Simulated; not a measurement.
# PbOSr3, PBE: a self-consistent calculation at fixed positions

Program: an electronic-structure code (development build), plane waves with its own PAW datasets. The cell is a known structure type with other elements put in, at an estimated volume, with no exact symmetry. It was generated, and needn't be a real material.

## Input

Lengths are in Å, energies in eV and positions fractional. Keys for the starting density, mixing and convergence are left out.

```yaml
crystal:
  lattice:
    - [5.25109071, -0.02895625, -0.06029144]
    - [-0.02895625, 5.13996893, 0.0387514]
    - [-0.06029144, 0.0387514, 5.02270746]
  atoms:
    - { symbol: Pb, position: [0.016115, 0.975786, 0.006212] }
    - { symbol: O, position: [0.516776, 0.509899, 0.493978] }
    - { symbol: Sr, position: [0.98663, 0.485871, 0.490014] }
    - { symbol: Sr, position: [0.501645, 0.979898, 0.518533] }
    - { symbol: Sr, position: [0.485496, 0.503066, 0.98053] }
kpoints:
  mp_grid: { grid: [4, 4, 4], shift: [0.5, 0.0, 0.5] }
magnetization:
  spin_polarized: false
scf:
  occupations: { method: fermi_dirac }
  lower_state_search: "off"
hamiltonian:
  pseudopotentials: { kind: paw }
  xc: pbe
basis:
  ecutwfc: 420
```

## Result

- Free energy: -23111.1094 eV per cell, -4622.2219 eV per atom (its zero depends on the PAW datasets)
- Energy extrapolated to zero smearing: -23111.1064 eV per cell
- Valence electrons: 50
- k-points at the start of the run: 32
- Spin: not polarised

Electrons near each atom are the smooth valence density's integral over a sphere (radii in Å: Pb 1.40, O 0.95, Sr 1.40). The spheres may overlap, only waves up to 11 Å⁻¹ are summed, and the values aren't ionic charges.

| Atom | Electrons |
|---|---|
| Pb 1 | 12.15 |
| O 2 | 5.64 |
| Sr 3 | 8.09 |
| Sr 4 | 8.10 |
| Sr 5 | 8.11 |

Long-wave Fourier components of the smooth valence density, as the integral over the cell of the density times exp(-iG·r), in electrons:

| h k l | d, Å | Re | Im |
|---|---|---|---|
| 1 0 0 | 5.250 | -1.59 | -0.53 |
| 0 1 0 | 5.139 | -1.70 | 2.48 |
| 0 0 1 | 5.021 | -1.58 | 0.62 |
| 1 -1 0 | 3.693 | 8.25 | -1.08 |
| 1 0 -1 | 3.672 | 8.39 | -0.65 |
| 1 1 0 | 3.653 | 8.50 | -1.64 |
| 0 1 1 | 3.619 | 8.32 | 1.08 |
| 1 0 1 | 3.587 | 8.39 | -4.28 |
| 0 1 -1 | 3.565 | 8.35 | 0.76 |
| 1 -1 -1 | 3.014 | 16.6 | -1.68 |
| 1 1 -1 | 2.962 | 16.3 | 2.92 |
| 1 1 1 | 2.946 | 16.1 | 2.62 |
| 1 -1 1 | 2.937 | 15.6 | -1.89 |
| 2 0 0 | 2.625 | 21.9 | -0.89 |

This state isn't known to be the ground state.
